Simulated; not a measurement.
# Al3Ho, a composed functional +U: a self-consistent calculation at fixed positions

Program: an electronic-structure code (development build), plane waves with its own PAW datasets. The cell is a known structure type with other elements put in, then strained and with its atoms displaced. It was generated, and needn't be a real material.

## Input

Lengths are in Å, energies in eV and positions fractional. Keys for the starting density, mixing and convergence are left out.

```yaml
crystal:
  lattice:
    - [4.20021, -0.006336, 0.091203]
    - [-0.006336, 4.274357, 0.032419]
    - [0.091203, 0.032419, 4.089318]
  atoms:
    - { symbol: Al, position: [0.00471, 0.4878, 0.497374] }
    - { symbol: Al, position: [0.514067, 0.014034, 0.502155] }
    - { symbol: Al, position: [0.505498, 0.499412, 0.015164] }
    - { symbol: Ho, position: [0.016109, 0.005288, 0.999998] }
kpoints:
  mp_grid: { grid: [4, 4, 5], shift: [0.5, 0.0, 0.5] }
magnetization:
  spin_polarized: false
scf:
  occupations: { method: gaussian, width: 0.0135 }
hamiltonian:
  pseudopotentials: { kind: paw }
  xc: { exchange: rpbe, correlation: pbe }
  hubbard:
    projectors: all-electron-ortho-atomic
    sites: [{ species: Ho, l: f, u_eff: 5.03 }]
basis:
  ecutwfc: 420
```

## Result

- Free energy: -12948.5237 eV per cell, -3237.1309 eV per atom (its zero depends on the PAW datasets)
- Energy extrapolated to zero smearing: -12948.5233 eV per cell
- Valence electrons: 30
- k-points at the start of the run: 40
- Spin: not polarised

Electrons near each atom are the smooth valence density's integral over a sphere (radii in Å: Al 1.40, Ho 1.40). The spheres may overlap, only waves up to 11 Å⁻¹ are summed, and the values aren't ionic charges.

| Atom | Electrons |
|---|---|
| Al 1 | 2.11 |
| Al 2 | 2.11 |
| Al 3 | 2.10 |
| Ho 4 | 19.16 |

Eigenvalues of the Hubbard occupation matrices (for one spin):

- Ho 4 4f: 0.01 0.22 0.99 0.99 1.00 1.00 1.00

Long-wave Fourier components of the smooth valence density, as its integral over the cell times exp(-iG·r), in electrons:

| h k l | d, Å | Re | Im |
|---|---|---|---|
| 0 1 0 | 4.274 | 15.1 | -0.79 |
| 1 0 0 | 4.197 | 15.0 | -1.53 |
| 0 0 1 | 4.086 | 14.9 | -0.13 |
| 1 -1 0 | 3.000 | 13.0 | -0.88 |
| 1 0 1 | 2.994 | 12.9 | -1.34 |
| 1 1 0 | 2.989 | 12.9 | -1.76 |
| 0 1 1 | 2.977 | 12.9 | -0.30 |
| 0 1 -1 | 2.931 | 12.8 | -0.43 |
| 1 0 -1 | 2.865 | 12.6 | -1.35 |
| 1 1 1 | 2.463 | 11.7 | -1.56 |
| 1 -1 1 | 2.442 | 11.6 | -0.80 |
| 1 -1 -1 | 2.395 | 11.3 | -0.77 |
| 1 1 -1 | 2.365 | 11.0 | -1.48 |
| 0 2 0 | 2.137 | 9.73 | -0.67 |

This state isn't known to be the ground state.
